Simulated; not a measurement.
# K2H8B2, LDA: a self-consistent calculation at fixed positions

Program: an electronic-structure code (development build), plane waves with its own PAW datasets. The cell is strained, with displaced atoms. It was generated, and needn't be a real material.

## Input

Lengths are in Å, energies in eV and positions fractional. Keys for the starting density, mixing and convergence are left out.

```yaml
crystal:
  lattice:
    - [4.4641, -0.019782, 0.074468]
    - [-0.019782, 4.784532, -0.026297]
    - [0.104472, -0.036892, 6.309944]
  atoms:
    - { symbol: K, position: [0.779826, 0.24057, 0.242589] }
    - { symbol: K, position: [0.233004, 0.749513, 0.749253] }
    - { symbol: H, position: [0.266242, 0.527923, 0.141459] }
    - { symbol: H, position: [0.983249, 0.253753, 0.643194] }
    - { symbol: H, position: [0.246062, 0.946943, 0.160525] }
    - { symbol: H, position: [0.534179, 0.227609, 0.631295] }
    - { symbol: H, position: [0.737389, 0.438422, 0.862069] }
    - { symbol: H, position: [0.47061, 0.749216, 0.358903] }
    - { symbol: H, position: [0.725146, 0.041057, 0.850374] }
    - { symbol: H, position: [0.0337, 0.759207, 0.348603] }
    - { symbol: B, position: [0.760228, 0.246824, 0.745126] }
    - { symbol: B, position: [0.267017, 0.758558, 0.246921] }
kpoints:
  mp_grid: { grid: [4, 4, 3], shift: [0.0, 0.5, 0.5] }
magnetization:
  spin_polarized: false
scf:
  occupations: { method: cold, width: 0.0361 }
  lower_state_search: "off"
hamiltonian:
  pseudopotentials: { kind: paw }
  xc: lda
basis:
  ecutwfc: 420
```

## Result

- Free energy: -3420.8858 eV per cell, -285.0738 eV per atom (its zero depends on the PAW datasets)
- Energy extrapolated to zero smearing: -3420.8858 eV per cell
- Valence electrons: 32
- k-points at the start of the run: 24
- Spin: not polarised

Electrons near each atom are the smooth valence density's integral over a sphere (radii in Å: K 1.40, H 0.66, B 1.15). The spheres may overlap, only waves up to 11 Å⁻¹ are summed, and the values aren't ionic charges.

| Atom | Electrons |
|---|---|
| K 1 | 7.84 |
| K 2 | 7.83 |
| H 3 | 0.72 |
| H 4 | 0.80 |
| H 5 | 0.89 |
| H 6 | 0.73 |
| H 7 | 0.80 |
| H 8 | 0.79 |
| H 9 | 0.78 |
| H 10 | 0.77 |
| B 11 | 3.66 |
| B 12 | 3.76 |

Long-wave Fourier components of the smooth valence density, as its integral over the cell times exp(-iG·r), in electrons:

| h k l | d, Å | Re | Im |
|---|---|---|---|
| 0 0 1 | 6.307 | 0.17 | -0.11 |
| 0 1 0 | 4.784 | 0.70 | -0.08 |
| 1 0 0 | 4.462 | 1.58 | -0.15 |
| 0 1 -1 | 3.832 | 4.73 | 0.14 |
| 0 1 1 | 3.791 | -5.08 | -0.62 |
| 1 0 1 | 3.701 | 4.92 | 0.05 |
| 1 0 -1 | 3.587 | -4.93 | 0.50 |
| 1 -1 0 | 3.277 | -15.5 | 1.02 |
| 1 1 0 | 3.250 | 15.4 | -0.35 |
| 0 0 2 | 3.154 | -15.1 | -0.67 |
| 1 -1 1 | 2.946 | 1.27 | -0.25 |
| 1 1 1 | 2.909 | -0.99 | -0.15 |
| 1 -1 -1 | 2.870 | -1.76 | 0.36 |
| 1 1 -1 | 2.869 | 1.79 | 0.22 |

This state isn't known to be the ground state.
